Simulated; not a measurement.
# Cl4V4Hg6, PBE: a self-consistent calculation at fixed positions

Program: an electronic-structure code (development build), plane waves with its own PAW datasets. The cell is a known structure type with other elements put in, then strained and with its atoms displaced. It was generated, and needn't be a real material.

## Input

Lengths are in Å, energies in eV and positions fractional. Keys for the starting density, mixing and convergence are left out.

```yaml
crystal:
  lattice:
    - [-4.560237, 4.426788, 4.370209]
    - [4.443351, -4.40834, 4.234875]
    - [4.639172, 4.487275, -4.351761]
  atoms:
    - { symbol: Cl, position: [0.044324, 0.041089, 0.050841] }
    - { symbol: Cl, position: [0.49022, 0.994974, 0.447884] }
    - { symbol: Cl, position: [0.457016, 0.505734, 0.010898] }
    - { symbol: Cl, position: [0.004757, 0.45269, 0.506532] }
    - { symbol: V, position: [0.553213, 0.554523, 0.553083] }
    - { symbol: V, position: [0.498141, 0.001545, 0.937888] }
    - { symbol: V, position: [0.930584, 0.495828, 0.001951] }
    - { symbol: V, position: [0.997106, 0.932449, 0.491406] }
    - { symbol: Hg, position: [0.253413, 0.568394, 0.318622] }
    - { symbol: Hg, position: [0.749378, 0.939854, 0.190771] }
    - { symbol: Hg, position: [0.303458, 0.254841, 0.561343] }
    - { symbol: Hg, position: [0.185611, 0.74959, 0.939827] }
    - { symbol: Hg, position: [0.561028, 0.317057, 0.25201] }
    - { symbol: Hg, position: [0.944415, 0.194356, 0.756356] }
kpoints:
  mp_grid: { grid: [3, 3, 3], shift: [0.5, 0.0, 0.5] }
magnetization:
  spin_polarized: false
scf:
  occupations: { method: fermi_dirac }
  lower_state_search: "off"
hamiltonian:
  pseudopotentials: { kind: paw }
  xc: pbe
basis:
  ecutwfc: 420
```

## Result

- Free energy: -98833.5866 eV per cell, -7059.5419 eV per atom (its zero depends on the PAW datasets)
- Energy extrapolated to zero smearing: -98833.1676 eV per cell
- Valence electrons: 200
- k-points at the start of the run: 14
- Spin: not polarised

Electrons near each atom are the smooth valence density's integral over a sphere (radii in Å: Cl 1.28, V 1.40, Hg 1.40). The spheres may overlap, only waves up to 11 Å⁻¹ are summed, and the values aren't ionic charges.

| Atom | Electrons |
|---|---|
| Cl 1 | 6.14 |
| Cl 2 | 6.15 |
| Cl 3 | 6.15 |
| Cl 4 | 6.14 |
| V 5 | 12.02 |
| V 6 | 11.90 |
| V 7 | 11.89 |
| V 8 | 11.93 |
| Hg 9 | 18.72 |
| Hg 10 | 18.71 |
| Hg 11 | 18.77 |
| Hg 12 | 18.73 |
| Hg 13 | 18.68 |
| Hg 14 | 18.64 |

Long-wave Fourier components of the smooth valence density, as its integral over the cell times exp(-iG·r), in electrons:

| h k l | d, Å | Re | Im |
|---|---|---|---|
| 0 0 1 | 6.417 | -0.65 | -16.4 |
| 1 0 -1 | 6.329 | -0.56 | -13.6 |
| 1 -1 0 | 6.305 | 0.76 | 15.0 |
| 1 0 0 | 6.204 | 0.47 | -15.6 |
| 0 1 -1 | 6.176 | -0.07 | 14.3 |
| 0 1 0 | 6.164 | -1.67 | -13.9 |
| 1 -1 -1 | 4.540 | -40.8 | -0.20 |
| 1 -1 1 | 4.457 | -42.3 | -3.01 |
| 1 1 -1 | 4.301 | -40.4 | 1.04 |
| 1 0 -2 | 3.713 | -16.3 | -29.7 |
| 2 -1 -1 | 3.675 | -18.7 | 27.4 |
| 0 1 -2 | 3.659 | 15.3 | 27.4 |
| 0 1 1 | 3.652 | 19.8 | 26.7 |
| 1 0 1 | 3.638 | 18.3 | 31.5 |

This state isn't known to be the ground state.
